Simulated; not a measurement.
# Ti4B4, PBE: a self-consistent calculation at fixed positions

Program: an electronic-structure code (development build), plane waves with its own PAW datasets. The cell is strained, with displaced atoms. It was generated, and needn't be a real material.

## Input

Lengths are in Å, energies in eV and positions fractional. Keys for the starting density, mixing and convergence are left out.

```yaml
crystal:
  lattice:
    - [4.604487, -0.021473, 0.02734]
    - [-0.02882, 6.08576, -0.021622]
    - [0.018347, -0.010811, 3.066303]
  atoms:
    - { symbol: Ti, position: [0.084251, 0.149832, 0.244165] }
    - { symbol: Ti, position: [0.855498, 0.786827, 0.774042] }
    - { symbol: Ti, position: [0.609017, 0.299412, 0.727834] }
    - { symbol: Ti, position: [0.345679, 0.673756, 0.199346] }
    - { symbol: B, position: [0.6102, 0.051403, 0.204296] }
    - { symbol: B, position: [0.371173, 0.005027, 0.774261] }
    - { symbol: B, position: [0.101668, 0.450995, 0.732998] }
    - { symbol: B, position: [0.879497, 0.56909, 0.292536] }
kpoints:
  mp_grid: { grid: [4, 3, 6], shift: [0.5, 0.5, 0.0] }
magnetization:
  spin_polarized: false
scf:
  occupations: { method: fermi_dirac }
  lower_state_search: "off"
hamiltonian:
  pseudopotentials: { kind: paw }
  xc: pbe
basis:
  ecutwfc: 420
```

## Result

- Free energy: -10626.4120 eV per cell, -1328.3015 eV per atom (its zero depends on the PAW datasets)
- Energy extrapolated to zero smearing: -10626.3275 eV per cell
- Valence electrons: 60
- k-points at the start of the run: 36
- Spin: not polarised

Electrons near each atom are the smooth valence density's integral over a sphere (radii in Å: Ti 1.40, B 1.15). The spheres may overlap, only waves up to 11 Å⁻¹ are summed, and the values aren't ionic charges.

| Atom | Electrons |
|---|---|
| Ti 1 | 11.32 |
| Ti 2 | 11.51 |
| Ti 3 | 11.42 |
| Ti 4 | 11.18 |
| B 5 | 3.20 |
| B 6 | 3.18 |
| B 7 | 2.99 |
| B 8 | 3.20 |

Long-wave Fourier components of the smooth valence density, as its integral over the cell times exp(-iG·r), in electrons:

| h k l | d, Å | Re | Im |
|---|---|---|---|
| 0 1 0 | 6.085 | 0.77 | 0.46 |
| 1 0 0 | 4.604 | 1.49 | 0.91 |
| 1 -1 0 | 3.688 | 3.72 | -1.55 |
| 1 1 0 | 3.655 | 5.29 | 2.12 |
| 0 0 1 | 3.066 | 2.82 | 0.35 |
| 0 2 0 | 3.043 | -14.6 | -6.91 |
| 0 1 -1 | 2.746 | 0.04 | 4.88 |
| 0 1 1 | 2.731 | 1.37 | 1.81 |
| 1 0 1 | 2.566 | -14.6 | -4.58 |
| 1 -2 0 | 2.549 | 11.2 | -1.12 |
| 1 0 -1 | 2.538 | 13.8 | 1.31 |
| 1 2 0 | 2.528 | -9.81 | -6.95 |
| 1 -1 1 | 2.374 | 14.7 | 2.66 |
| 1 1 1 | 2.355 | -12.5 | -5.01 |

This state isn't known to be the ground state.
